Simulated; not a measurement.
# Ir4Cm2, r2SCANh: a self-consistent calculation at fixed positions

Program: an electronic-structure code (development build), plane waves with its own PAW datasets. The cell is strained, with displaced atoms. It was generated, and needn't be a real material.

## Input

Lengths are in Å, energies in eV and positions fractional. Keys for the starting density, mixing and convergence are left out.

```yaml
crystal:
  lattice:
    - [0.034253, 3.746913, 3.714064]
    - [3.841969, -0.007041, 3.755358]
    - [3.831481, 3.777719, 0.003447]
  atoms:
    - { symbol: Ir, position: [0.616884, 0.634746, 0.617999], spin: 1.0 }
    - { symbol: Ir, position: [0.139796, 0.604335, 0.620386], spin: 1.0 }
    - { symbol: Ir, position: [0.634176, 0.641272, 0.107282], spin: 1.0 }
    - { symbol: Ir, position: [0.616661, 0.115785, 0.630965], spin: 1.0 }
    - { symbol: Cm, position: [0.007283, 0.992841, 0.986455], spin: 7.0 }
    - { symbol: Cm, position: [0.243823, 0.252732, 0.256227], spin: 7.0 }
kpoints:
  mp_grid: { grid: [3, 3, 3], shift: [0, 0, 0] }
magnetization:
  spin_polarized: true
scf:
  occupations: { method: fermi_dirac, width: 0.0621 }
hamiltonian:
  pseudopotentials: { kind: paw }
  xc: r2scanh
basis:
  ecutwfc: 500
```

## Result

The hybrid ran on the mesh above. Its free energy and density were then corrected to a 4×4×4 mesh, by adding the change that an r2SCAN run showed between the two meshes.

- Free energy: -80186.5388 eV per cell, -13364.4231 eV per atom (its zero depends on the PAW datasets)
- Valence electrons: 104
- k-points at the start of the run: 14
- Spin: collinear
- Total spin moment of the cell: about 14.0 μB

Electrons near each atom are the smooth valence density's integral over a sphere (radii in Å: Ir 1.40, Cm 1.40). The spheres may overlap, only waves up to 11 Å⁻¹ are summed, and the values aren't ionic charges. The spin moments are the program's own, from other spheres that don't overlap.

| Atom | Electrons | Spin moment, μB |
|---|---|---|
| Ir 1 | 16.24 | -0.18 |
| Ir 2 | 16.25 | -0.23 |
| Ir 3 | 16.25 | -0.13 |
| Ir 4 | 16.26 | -0.18 |
| Cm 5 | 15.47 | 6.86 |
| Cm 6 | 15.46 | 6.89 |

Long-wave Fourier components of the smooth valence density, as its integral over the cell times exp(-iG·r), in electrons:

| h k l | d, Å | Re | Im |
|---|---|---|---|
| 0 1 0 | 4.379 | -4.89 | 6.94 |
| 1 1 1 | 4.367 | -4.87 | -5.01 |
| 0 0 1 | 4.362 | -5.51 | 7.46 |
| 1 0 0 | 4.315 | -6.40 | 3.77 |
| 0 1 1 | 3.819 | 1.28 | 2.37 |
| 1 0 1 | 3.766 | 1.44 | 0.48 |
| 1 1 0 | 3.733 | -3.79 | -0.20 |
| 1 1 2 | 2.690 | 16.6 | 0.85 |
| 1 2 1 | 2.686 | 16.4 | 0.27 |
| 1 -1 0 | 2.673 | 16.7 | 3.11 |
| 0 1 -1 | 2.664 | 16.7 | 0.85 |
| 1 0 -1 | 2.654 | 16.5 | 2.97 |
| 2 1 1 | 2.638 | 16.2 | 0.15 |
| 1 2 2 | 2.305 | 15.8 | -16.5 |

This state isn't known to be the ground state. An open f shell has many self-consistent states, and a run often ends in a higher one.
